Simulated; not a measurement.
# Zn2Cl4Al3Li3Si3, r2SCAN: a self-consistent calculation at fixed positions

Program: an electronic-structure code (development build), plane waves with its own PAW datasets. The cell is a stack of two films. It was generated, and needn't be a real material.

## Input

Lengths are in Å, energies in eV and positions fractional. Keys for the starting density, mixing and convergence are left out.

```yaml
crystal:
  lattice:
    - [4.072335, 0.091922, 0.062027]
    - [2.115772, 3.602123, 0.000561]
    - [0.357651, -0.202756, 22.894494]
  atoms:
    - { symbol: Zn, position: [0.198868, 0.8578, 0.114993] }
    - { symbol: Zn, position: [0.975361, 0.39682, 0.339653] }
    - { symbol: Cl, position: [0.554774, 0.16991, 0.062222] }
    - { symbol: Cl, position: [0.138417, 0.858975, 0.278365] }
    - { symbol: Cl, position: [0.903902, 0.500655, 0.167927] }
    - { symbol: Cl, position: [0.707091, 0.088006, 0.406265] }
    - { symbol: Al, position: [0.702801, 0.068172, 0.515984] }
    - { symbol: Al, position: [0.091897, 0.310186, 0.692864] }
    - { symbol: Al, position: [0.454753, 0.708963, 0.859054] }
    - { symbol: Li, position: [0.442772, 0.747393, 0.600853] }
    - { symbol: Li, position: [0.845805, 0.959508, 0.765754] }
    - { symbol: Li, position: [0.062735, 0.394891, 0.941038] }
    - { symbol: Si, position: [0.139504, 0.337452, 0.569714] }
    - { symbol: Si, position: [0.409873, 0.744441, 0.714826] }
    - { symbol: Si, position: [0.724958, 0.049818, 0.895152] }
kpoints:
  mp_grid: { grid: [5, 5, 1], shift: [0.5, 0.0, 0.5] }
magnetization:
  spin_polarized: false
scf:
  occupations: { method: gaussian, width: 0.0131 }
  lower_state_search: "off"
hamiltonian:
  pseudopotentials: { kind: paw }
  xc: r2scan
basis:
  ecutwfc: 500
```

## Result

- Free energy: -15143.4272 eV per cell, -1009.5618 eV per atom (its zero depends on the PAW datasets)
- Energy extrapolated to zero smearing: -15143.4268 eV per cell
- Valence electrons: 82
- k-points at the start of the run: 13
- Spin: not polarised

Electrons near each atom are the smooth valence density's integral over a sphere (radii in Å: Zn 1.40, Cl 1.28, Al 1.40, Li 1.40, Si 1.40). The spheres may overlap, only waves up to 11 Å⁻¹ are summed, and the values aren't ionic charges.

| Atom | Electrons |
|---|---|
| Zn 1 | 10.71 |
| Zn 2 | 10.78 |
| Cl 3 | 6.18 |
| Cl 4 | 6.16 |
| Cl 5 | 6.16 |
| Cl 6 | 6.18 |
| Al 7 | 1.92 |
| Al 8 | 2.32 |
| Al 9 | 2.00 |
| Li 10 | 3.02 |
| Li 11 | 2.86 |
| Li 12 | 2.65 |
| Si 13 | 3.35 |
| Si 14 | 3.60 |
| Si 15 | 3.38 |

Long-wave Fourier components of the smooth valence density, as its integral over the cell times exp(-iG·r), in electrons:

| h k l | d, Å | Re | Im |
|---|---|---|---|
| 0 0 1 | 22.884 | 2.67 | -18.3 |
| 0 0 2 | 11.442 | -5.81 | -3.72 |
| 0 0 3 | 7.628 | 4.27 | -9.99 |
| 0 0 4 | 5.721 | -19.8 | -9.93 |
| 0 0 5 | 4.577 | -13.7 | 15.1 |
| 0 0 6 | 3.814 | -5.75 | 2.70 |
| 1 1 0 | 3.601 | 2.34 | -4.57 |
| 1 1 1 | 3.568 | 0.27 | 1.18 |
| 0 1 0 | 3.553 | 3.96 | -0.31 |
| 1 1 -1 | 3.547 | 10.1 | 3.85 |
| 0 1 -1 | 3.521 | 5.74 | 2.61 |
| 0 1 1 | 3.501 | 3.22 | 7.09 |
| 1 0 0 | 3.463 | 12.9 | -2.79 |
| 1 1 2 | 3.454 | -5.20 | -0.03 |

This state isn't known to be the ground state.
